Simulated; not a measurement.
# ISr2Au, PBE: a self-consistent calculation at fixed positions

Program: an electronic-structure code (development build), plane waves with its own PAW datasets. The cell is a known structure type with other elements put in, at an estimated volume. It was generated, and needn't be a real material.

## Input

Lengths are in Å, energies in eV and positions fractional. Keys for the starting density, mixing and convergence are left out.

```yaml
crystal:
  lattice:
    - [2.050865, 3.5522, 0.0]
    - [-2.050865, 3.5522, 0.0]
    - [-2.050865, 1.184063, 7.880254]
  atoms:
    - { symbol: I, position: [0.0, 0.0, 0.0] }
    - { symbol: Sr, position: [0.2764, 0.4472, 0.8292] }
    - { symbol: Sr, position: [0.7236, 0.5528, 0.1708] }
    - { symbol: Au, position: [0.5, 0.0, 0.5] }
kpoints:
  mp_grid: { grid: [5, 5, 3], shift: [0.0, 0.5, 0.0] }
magnetization:
  spin_polarized: false
scf:
  occupations: { method: fermi_dirac }
  lower_state_search: "off"
hamiltonian:
  pseudopotentials: { kind: paw }
  xc: pbe
basis:
  ecutwfc: 420
```

## Result

- Free energy: -27749.0749 eV per cell, -6937.2687 eV per atom (its zero depends on the PAW datasets)
- Energy extrapolated to zero smearing: -27749.0411 eV per cell
- Valence electrons: 56
- k-points at the start of the run: 24
- Spin: not polarised

Electrons near each atom are the smooth valence density's integral over a sphere (radii in Å: I 1.40, Sr 1.40, Au 1.40). The spheres may overlap, only waves up to 11 Å⁻¹ are summed, and the values aren't ionic charges.

| Atom | Electrons |
|---|---|
| I 1 | 15.62 |
| Sr 2 | 8.40 |
| Sr 3 | 8.40 |
| Au 4 | 17.71 |

Long-wave Fourier components of the smooth valence density, as its integral over the cell times exp(-iG·r), in electrons:

| h k l | d, Å | Re | Im |
|---|---|---|---|
| 0 0 1 | 7.880 | 6.16 | 0.00 |
| 0 0 2 | 3.940 | 20.1 | 0.00 |
| 0 1 1 | 3.513 | -3.78 | 0.00 |
| 1 0 0 | 3.513 | -3.78 | 0.00 |
| 1 1 0 | 3.513 | -3.78 | 0.00 |
| 0 1 0 | 3.402 | 14.1 | 0.00 |
| 1 0 -1 | 3.402 | 14.1 | 0.00 |
| 1 1 1 | 3.402 | 14.1 | 0.00 |
| 0 1 2 | 3.045 | 29.5 | 0.00 |
| 1 0 1 | 3.045 | 29.5 | 0.00 |
| 1 1 -1 | 3.045 | 29.5 | 0.00 |
| 0 1 -1 | 2.840 | -7.85 | 0.00 |
| 1 0 -2 | 2.840 | -7.86 | 0.00 |
| 1 1 2 | 2.840 | -7.86 | 0.00 |

This state isn't known to be the ground state.
